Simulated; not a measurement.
# Fe2Ti2O6, r2SCAN +U: a self-consistent calculation at fixed positions

Program: an electronic-structure code (development build), plane waves with its own PAW datasets. The cell matches entry 1011033 of the Crystallography Open Database, at 0.983 times its volume per atom.

## Input

Lengths are in Å, energies in eV and positions fractional. Keys for the starting density, mixing and convergence are left out.

```yaml
crystal:
  lattice:
    - [5.48771642, 0.0, 0.0]
    - [3.16094454, 4.48591987, 0.0]
    - [3.16094454, 1.63953481, 4.17556565]
  atoms:
    - { symbol: Fe, position: [0.358, 0.358, 0.358], spin: 4.0 }
    - { symbol: Fe, position: [0.642, 0.642, 0.642], spin: 4.0 }
    - { symbol: Ti, position: [0.142, 0.142, 0.142], spin: 1.0 }
    - { symbol: Ti, position: [0.858, 0.858, 0.858], spin: 1.0 }
    - { symbol: O, position: [0.555, 0.945, 0.25], spin: 0.0 }
    - { symbol: O, position: [0.25, 0.555, 0.945], spin: 0.0 }
    - { symbol: O, position: [0.945, 0.25, 0.555], spin: 0.0 }
    - { symbol: O, position: [0.445, 0.055, 0.75], spin: 0.0 }
    - { symbol: O, position: [0.75, 0.445, 0.055], spin: 0.0 }
    - { symbol: O, position: [0.055, 0.75, 0.445], spin: 0.0 }
kpoints:
  mp_grid: { grid: [4, 4, 4], shift: [0.5, 0.5, 0.5] }
magnetization:
  spin_polarized: true
scf:
  occupations: { method: fermi_dirac, width: 0.0109 }
hamiltonian:
  pseudopotentials: { kind: paw }
  xc: r2scan
  hubbard:
    projectors: all-electron-ortho-atomic
    sites:
      - { species: Fe, l: d, u_eff: 6.11 }
      - { species: Ti, l: d, u_eff: 5.5 }
basis:
  ecutwfc: 500
```

## Result

- Free energy: -17389.3238 eV per cell, -1738.9324 eV per atom (its zero depends on the PAW datasets)
- Energy extrapolated to zero smearing: -17389.3238 eV per cell
- Valence electrons: 92
- k-points at the start of the run: 32 (the crystal's symmetry wasn't imposed)
- Spin: collinear
- Total spin moment of the cell: about 8.0 μB

Electrons near each atom are the smooth valence density's integral over a sphere (radii in Å: Fe 1.40, Ti 1.40, O 0.95). The spheres may overlap, only waves up to 11 Å⁻¹ are summed, and the values aren't ionic charges. The spin moments are the program's own, from other spheres that don't overlap.

| Atom | Electrons | Spin moment, μB |
|---|---|---|
| Fe 1 | 15.94 | 3.36 |
| Fe 2 | 15.94 | 3.36 |
| Ti 3 | 11.40 | 0.10 |
| Ti 4 | 11.40 | 0.10 |
| O 5 | 5.83 | 0.02 |
| O 6 | 5.82 | 0.01 |
| O 7 | 5.83 | 0.02 |
| O 8 | 5.82 | 0.02 |
| O 9 | 5.83 | 0.02 |
| O 10 | 5.82 | 0.02 |

Long-wave Fourier components of the smooth valence density, as its integral over the cell times exp(-iG·r), in electrons:

| h k l | d, Å | Re | Im |
|---|---|---|---|
| 1 1 1 | 4.648 | 7.77 | 0.00 |
| 1 0 0 | 4.176 | -5.49 | 0.00 |
| 0 1 0 | 4.176 | -5.50 | -0.03 |
| 0 0 1 | 4.176 | -5.52 | 0.03 |
| 0 1 1 | 3.707 | -12.0 | -0.04 |
| 1 0 1 | 3.707 | -12.0 | -0.03 |
| 1 1 0 | 3.707 | -12.0 | 0.07 |
| 1 2 1 | 2.727 | -28.7 | -0.05 |
| 2 1 1 | 2.727 | -28.6 | -0.02 |
| 1 1 2 | 2.727 | -28.7 | 0.07 |
| 1 -1 0 | 2.527 | 20.9 | 0.00 |
| 1 0 -1 | 2.527 | 20.9 | 0.01 |
| 0 1 -1 | 2.527 | 21.0 | 0.01 |
| 1 2 2 | 2.352 | 1.99 | -0.07 |

This state isn't known to be the ground state.
